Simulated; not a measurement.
# F9Cu3Cs3, r2SCAN: a self-consistent calculation at fixed positions

Program: an electronic-structure code (development build), plane waves with its own PAW datasets. The cell is a known structure type with other elements put in, then strained and with its atoms displaced. It was generated, and needn't be a real material.

## Input

Lengths are in Å, energies in eV and positions fractional. Keys for the starting density, mixing and convergence are left out.

```yaml
crystal:
  lattice:
    - [3.082377, 5.381393, 0.038071]
    - [-3.110005, 5.397344, 0.016369]
    - [-3.074389, 1.842672, 7.454292]
  atoms:
    - { symbol: F, position: [0.702403, 0.040011, 0.675728] }
    - { symbol: F, position: [0.277213, 0.022075, 0.684021] }
    - { symbol: F, position: [0.712707, 0.605361, 0.679956] }
    - { symbol: F, position: [0.7076, 0.010294, 0.307082] }
    - { symbol: F, position: [0.314753, 0.957081, 0.329079] }
    - { symbol: F, position: [0.312736, 0.410825, 0.324291] }
    - { symbol: Cu, position: [0.489989, 0.007058, 0.501665] }
    - { symbol: Cs, position: [0.995511, 0.027296, 0.979731] }
    - { symbol: F, position: [0.512195, 0.497647, 0.003041] }
    - { symbol: F, position: [0.012498, 0.492885, 0.008868] }
    - { symbol: F, position: [0.524514, 0.97421, 0.01556] }
    - { symbol: Cu, position: [0.381596, 0.248003, 0.132329] }
    - { symbol: Cu, position: [0.619818, 0.760397, 0.865379] }
    - { symbol: Cs, position: [0.224196, 0.546951, 0.658954] }
    - { symbol: Cs, position: [0.76814, 0.4458, 0.346191] }
kpoints:
  mp_grid: { grid: [4, 4, 3], shift: [0.0, 0.5, 0.5] }
magnetization:
  spin_polarized: false
scf:
  occupations: { method: fermi_dirac, width: 0.0148 }
  lower_state_search: "off"
hamiltonian:
  pseudopotentials: { kind: paw }
  xc: r2scan
basis:
  ecutwfc: 500
```

## Result

- Free energy: -44246.3264 eV per cell, -2949.7551 eV per atom (its zero depends on the PAW datasets)
- Energy extrapolated to zero smearing: -44246.3109 eV per cell
- Valence electrons: 147
- k-points at the start of the run: 24
- Spin: not polarised

Electrons near each atom are the smooth valence density's integral over a sphere (radii in Å: F 0.96, Cu 1.40, Cs 1.40). The spheres may overlap, only waves up to 11 Å⁻¹ are summed, and the values aren't ionic charges.

| Atom | Electrons |
|---|---|
| F 1 | 6.71 |
| F 2 | 6.73 |
| F 3 | 6.73 |
| F 4 | 6.72 |
| F 5 | 6.71 |
| F 6 | 6.71 |
| Cu 7 | 18.68 |
| Cs 8 | 6.72 |
| F 9 | 6.71 |
| F 10 | 6.70 |
| F 11 | 6.71 |
| Cu 12 | 18.58 |
| Cu 13 | 18.52 |
| Cs 14 | 6.70 |
| Cs 15 | 6.71 |

Long-wave Fourier components of the smooth valence density, as its integral over the cell times exp(-iG·r), in electrons:

| h k l | d, Å | Re | Im |
|---|---|---|---|
| 0 0 1 | 7.456 | 8.10 | 0.24 |
| 0 1 1 | 5.231 | -48.0 | 2.21 |
| 1 1 0 | 5.227 | -47.8 | 0.16 |
| 1 0 0 | 5.223 | -52.0 | 0.69 |
| 1 1 1 | 4.874 | 21.9 | -1.21 |
| 0 1 0 | 4.851 | 21.1 | -1.99 |
| 1 0 -1 | 4.811 | 21.2 | -0.71 |
| 1 0 1 | 3.890 | -15.4 | 5.08 |
| 0 1 2 | 3.875 | -18.2 | -0.33 |
| 1 1 -1 | 3.861 | -18.3 | 1.34 |
| 0 0 2 | 3.728 | 8.01 | -1.30 |
| 1 1 2 | 3.459 | 10.7 | 1.79 |
| 0 1 -1 | 3.442 | 9.33 | -0.40 |
| 1 0 -2 | 3.415 | 8.59 | -1.57 |

This state isn't known to be the ground state.
